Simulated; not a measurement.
# La4CuPbO8, r2SCAN: a self-consistent calculation at fixed positions

Program: an electronic-structure code (development build), plane waves with its own PAW datasets. The cell is a known structure type with other elements put in, at an estimated volume. It was generated, and needn't be a real material.

## Input

Lengths are in Å, energies in eV and positions fractional. Keys for the starting density, mixing and convergence are left out.

```yaml
crystal:
  lattice:
    - [-5.48861758, 0.0, 0.0]
    - [0.0, -5.48788652, 0.0]
    - [0.0, 2.74394275, 6.87365311]
  atoms:
    - { symbol: La, position: [0.0, 0.3622, 0.7244] }
    - { symbol: La, position: [0.0, 0.6378, 0.2756] }
    - { symbol: La, position: [0.5, 0.8622, 0.7244] }
    - { symbol: La, position: [0.5, 0.1378, 0.2756] }
    - { symbol: Cu, position: [0.0, 0.0, 0.0] }
    - { symbol: Pb, position: [0.5, 0.5, 0.0] }
    - { symbol: O, position: [0.752, 0.767, 0.0] }
    - { symbol: O, position: [0.248, 0.233, 0.0] }
    - { symbol: O, position: [0.752, 0.233, 0.0] }
    - { symbol: O, position: [0.248, 0.767, 0.0] }
    - { symbol: O, position: [0.0, 0.1808, 0.3616] }
    - { symbol: O, position: [0.0, 0.8192, 0.6384] }
    - { symbol: O, position: [0.5, 0.6808, 0.3616] }
    - { symbol: O, position: [0.5, 0.3192, 0.6384] }
kpoints:
  mp_grid: { grid: [4, 4, 3], shift: [0.5, 0.0, 0.0] }
magnetization:
  spin_polarized: false
scf:
  occupations: { method: fermi_dirac }
  lower_state_search: "off"
hamiltonian:
  pseudopotentials: { kind: paw }
  xc: r2scan
basis:
  ecutwfc: 500
```

## Result

- Free energy: -48172.6757 eV per cell, -3440.9054 eV per atom (its zero depends on the PAW datasets)
- Energy extrapolated to zero smearing: -48172.6223 eV per cell
- Valence electrons: 125
- k-points at the start of the run: 14
- Spin: not polarised

Electrons near each atom are the smooth valence density's integral over a sphere (radii in Å: La 1.40, Cu 1.40, Pb 1.40, O 0.95). The spheres may overlap, only waves up to 11 Å⁻¹ are summed, and the values aren't ionic charges.

| Atom | Electrons |
|---|---|
| La 1 | 8.10 |
| La 2 | 8.10 |
| La 3 | 8.10 |
| La 4 | 8.10 |
| Cu 5 | 19.80 |
| Pb 6 | 12.78 |
| O 7 | 5.81 |
| O 8 | 5.81 |
| O 9 | 5.81 |
| O 10 | 5.81 |
| O 11 | 5.58 |
| O 12 | 5.58 |
| O 13 | 5.61 |
| O 14 | 5.61 |

Long-wave Fourier components of the smooth valence density, as its integral over the cell times exp(-iG·r), in electrons:

| h k l | d, Å | Re | Im |
|---|---|---|---|
| 0 0 1 | 6.874 | 32.4 | 0.00 |
| 1 0 0 | 5.489 | 6.49 | 0.00 |
| 0 1 0 | 5.097 | 8.67 | 0.00 |
| 0 1 -1 | 5.097 | 8.67 | 0.00 |
| 1 0 1 | 4.289 | 6.74 | 0.00 |
| 1 0 -1 | 4.289 | 6.74 | 0.00 |
| 1 1 0 | 3.735 | 19.4 | 0.00 |
| 1 -1 0 | 3.735 | 19.4 | 0.00 |
| 1 1 -1 | 3.735 | 19.4 | 0.00 |
| 1 -1 1 | 3.735 | 19.4 | 0.00 |
| 0 1 1 | 3.517 | 8.89 | 0.00 |
| 0 1 -2 | 3.517 | 8.89 | 0.00 |
| 0 0 2 | 3.437 | 21.5 | 0.00 |
| 1 1 1 | 2.962 | 17.8 | 0.00 |

This state isn't known to be the ground state.
